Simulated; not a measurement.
# Mo4B4, PBE: a self-consistent calculation at fixed positions

Program: an electronic-structure code (development build), plane waves with its own PAW datasets. The cell is strained, with displaced atoms. It was generated, and needn't be a real material.

## Input

Lengths are in Å, energies in eV and positions fractional. Keys for the starting density, mixing and convergence are left out.

```yaml
crystal:
  lattice:
    - [-0.00393, 3.053681, -0.009518]
    - [3.046084, -0.00393, -0.006836]
    - [1.539758, 1.550884, -8.309268]
  atoms:
    - { symbol: Mo, position: [0.233976, 0.16363, 0.609171] }
    - { symbol: Mo, position: [0.958383, 0.462711, 0.102651] }
    - { symbol: Mo, position: [0.544562, 0.019815, 0.904216] }
    - { symbol: Mo, position: [0.864376, 0.77823, 0.382308] }
    - { symbol: B, position: [0.333278, 0.336969, 0.308973] }
    - { symbol: B, position: [0.159873, 0.563144, 0.781114] }
    - { symbol: B, position: [0.412389, 0.907002, 0.213726] }
    - { symbol: B, position: [0.581182, 0.627126, 0.690171] }
kpoints:
  mp_grid: { grid: [6, 6, 2], shift: [0.0, 0.0, 0.5] }
magnetization:
  spin_polarized: false
scf:
  occupations: { method: fermi_dirac }
  lower_state_search: "off"
hamiltonian:
  pseudopotentials: { kind: paw }
  xc: pbe
basis:
  ecutwfc: 420
```

## Result

- Free energy: -20447.7484 eV per cell, -2555.9686 eV per atom (its zero depends on the PAW datasets)
- Energy extrapolated to zero smearing: -20447.7079 eV per cell
- Valence electrons: 68
- k-points at the start of the run: 36
- Spin: not polarised

Electrons near each atom are the smooth valence density's integral over a sphere (radii in Å: Mo 1.40, B 1.15). The spheres may overlap, only waves up to 11 Å⁻¹ are summed, and the values aren't ionic charges.

| Atom | Electrons |
|---|---|
| Mo 1 | 13.49 |
| Mo 2 | 13.24 |
| Mo 3 | 13.12 |
| Mo 4 | 13.54 |
| B 5 | 3.76 |
| B 6 | 3.94 |
| B 7 | 3.80 |
| B 8 | 3.97 |

Long-wave Fourier components of the smooth valence density, as the integral over the cell of the density times exp(-iG·r), in electrons:

| h k l | d, Å | Re | Im |
|---|---|---|---|
| 0 0 1 | 8.301 | 0.58 | -0.95 |
| 0 0 2 | 4.151 | 2.62 | -0.27 |
| 1 0 1 | 3.007 | 3.63 | -5.53 |
| 1 0 0 | 3.000 | 3.49 | -0.34 |
| 0 1 1 | 2.998 | 3.82 | 5.40 |
| 0 1 0 | 2.994 | 3.63 | -0.59 |
| 0 0 3 | 2.767 | 4.35 | 0.82 |
| 1 0 2 | 2.681 | -9.07 | -5.33 |
| 0 1 2 | 2.674 | -9.13 | 7.49 |
| 1 0 -1 | 2.667 | -10.1 | 13.3 |
| 0 1 -1 | 2.663 | -8.95 | -8.98 |
| 1 0 3 | 2.255 | 8.85 | -13.5 |
| 0 1 3 | 2.250 | 9.71 | 14.0 |
| 1 0 -2 | 2.241 | 9.40 | 7.52 |

This state isn't known to be the ground state.
